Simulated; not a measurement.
# O4F4Sb4, a composed functional: a self-consistent calculation at fixed positions

Program: an electronic-structure code (development build), plane waves with its own PAW datasets. The cell is strained, with displaced atoms. It was generated, and needn't be a real material.

## Input

Lengths are in Å, energies in eV and positions fractional. Keys for the starting density, mixing and convergence are left out.

```yaml
crystal:
  lattice:
    - [9.018025, 0.110374, 0.046007]
    - [0.050989, 4.07885, 0.002326]
    - [0.02843, 0.003111, 5.740625]
  atoms:
    - { symbol: O, position: [0.055944, 0.756585, 0.082357] }
    - { symbol: O, position: [0.440577, 0.243387, 0.600912] }
    - { symbol: O, position: [0.551758, 0.717973, 0.406812] }
    - { symbol: O, position: [0.948371, 0.261053, 0.88907] }
    - { symbol: F, position: [0.27235, 0.255682, 0.052862] }
    - { symbol: F, position: [0.232316, 0.763537, 0.545539] }
    - { symbol: F, position: [0.776731, 0.258963, 0.456529] }
    - { symbol: F, position: [0.726195, 0.732034, 0.951859] }
    - { symbol: Sb, position: [0.063204, 0.250053, 0.217858] }
    - { symbol: Sb, position: [0.43105, 0.747446, 0.708628] }
    - { symbol: Sb, position: [0.57539, 0.238105, 0.279933] }
    - { symbol: Sb, position: [0.927555, 0.742157, 0.78067] }
kpoints:
  mp_grid: { grid: [2, 5, 3], shift: [0.5, 0.0, 0.5] }
magnetization:
  spin_polarized: false
scf:
  occupations: { method: methfessel_paxton, width: 0.1761 }
  lower_state_search: "off"
hamiltonian:
  pseudopotentials: { kind: paw }
  xc: { exchange: { slater: 0.17, pbe: 0.83 }, correlation: pbe }
basis:
  ecutwfc: 420
```

## Result

- Free energy: -31270.1854 eV per cell, -2605.8488 eV per atom (its zero depends on the PAW datasets)
- Energy extrapolated to zero smearing: -31270.1854 eV per cell
- Valence electrons: 112
- k-points at the start of the run: 15
- Spin: not polarised

Electrons near each atom are the smooth valence density's integral over a sphere (radii in Å: O 0.95, F 0.96, Sb 1.40). The spheres may overlap, only waves up to 11 Å⁻¹ are summed, and the values aren't ionic charges.

| Atom | Electrons |
|---|---|
| O 1 | 5.67 |
| O 2 | 5.68 |
| O 3 | 5.71 |
| O 4 | 5.69 |
| F 5 | 6.65 |
| F 6 | 6.68 |
| F 7 | 6.66 |
| F 8 | 6.67 |
| Sb 9 | 12.95 |
| Sb 10 | 13.17 |
| Sb 11 | 12.95 |
| Sb 12 | 13.10 |

Long-wave Fourier components of the smooth valence density, as its integral over the cell times exp(-iG·r), in electrons:

| h k l | d, Å | Re | Im |
|---|---|---|---|
| 1 0 0 | 9.016 | 0.28 | 0.71 |
| 0 0 1 | 5.740 | -0.79 | 0.84 |
| 1 0 1 | 4.864 | 22.0 | 0.50 |
| 1 0 -1 | 4.820 | 21.7 | -0.01 |
| 2 0 0 | 4.508 | 20.8 | 1.10 |
| 0 1 0 | 4.078 | -1.60 | -0.10 |
| 1 1 0 | 3.751 | 0.20 | -2.57 |
| 1 -1 0 | 3.682 | -0.65 | -0.79 |
| 2 0 1 | 3.563 | -34.8 | -1.41 |
| 2 0 -1 | 3.528 | 34.7 | -2.20 |
| 0 1 1 | 3.326 | -33.4 | -1.11 |
| 0 1 -1 | 3.323 | 32.1 | 0.60 |
| 1 1 1 | 3.147 | -19.2 | 0.55 |
| 1 1 -1 | 3.133 | -20.0 | 2.75 |

This state isn't known to be the ground state.
